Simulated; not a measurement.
# CsI, a composed functional: a self-consistent calculation at fixed positions

Program: an electronic-structure code (development build), plane waves with its own PAW datasets. The cell matches entry 9008790 of the Crystallography Open Database, at 0.983 times its volume per atom.

## Input

Lengths are in Å, energies in eV and positions fractional. Keys for the starting density, mixing and convergence are left out.

```yaml
crystal:
  lattice:
    - [4.540043, 0.0, 0.0]
    - [0.0, 4.540043, 0.0]
    - [0.0, 0.0, 4.540043]
  atoms:
    - { symbol: Cs, position: [0.0, 0.0, 0.0] }
    - { symbol: I, position: [0.5, 0.5, 0.5] }
kpoints:
  mp_grid: { grid: [2, 2, 2], shift: [0, 0, 0] }
magnetization:
  spin_polarized: false
scf:
  occupations: { method: fermi_dirac }
hamiltonian:
  pseudopotentials: { kind: paw }
  xc:
    exchange: pbe
    correlation: pbe
    exx: { coeff: 0.422, omega: 0.141 }
basis:
  ecutwfc: 420
```

## Result

The hybrid ran on the mesh above. Its free energy and density were then corrected to a 4×4×4 mesh, by adding the change that a PBE run showed between the two meshes.

- Free energy: -13203.4549 eV per cell, -6601.7275 eV per atom (its zero depends on the PAW datasets)
- Valence electrons: 26
- k-points at the start of the run: 4
- Spin: not polarised

Electrons near each atom are the smooth valence density's integral over a sphere (radii in Å: Cs 1.40, I 1.40). The spheres may overlap, only waves up to 11 Å⁻¹ are summed, and the values aren't ionic charges.

| Atom | Electrons |
|---|---|
| Cs 1 | 6.69 |
| I 2 | 15.15 |

Long-wave Fourier components of the smooth valence density, as its integral over the cell times exp(-iG·r), in electrons:

| h k l | d, Å | Re | Im |
|---|---|---|---|
| 0 0 1 | 4.540 | -8.11 | 0.00 |
| 0 1 0 | 4.540 | -8.11 | 0.00 |
| 1 0 0 | 4.540 | -8.11 | 0.00 |
| 0 1 1 | 3.210 | 14.1 | 0.00 |
| 0 1 -1 | 3.210 | 14.1 | 0.00 |
| 1 0 1 | 3.210 | 14.1 | 0.00 |
| 1 0 -1 | 3.210 | 14.1 | 0.00 |
| 1 1 0 | 3.210 | 14.1 | 0.00 |
| 1 -1 0 | 3.210 | 14.1 | 0.00 |
| 1 1 1 | 2.621 | -6.64 | 0.00 |
| 1 1 -1 | 2.621 | -6.64 | 0.00 |
| 1 -1 1 | 2.621 | -6.64 | 0.00 |
| 1 -1 -1 | 2.621 | -6.64 | 0.00 |
| 0 0 2 | 2.270 | 8.79 | 0.00 |

This state isn't known to be the ground state.
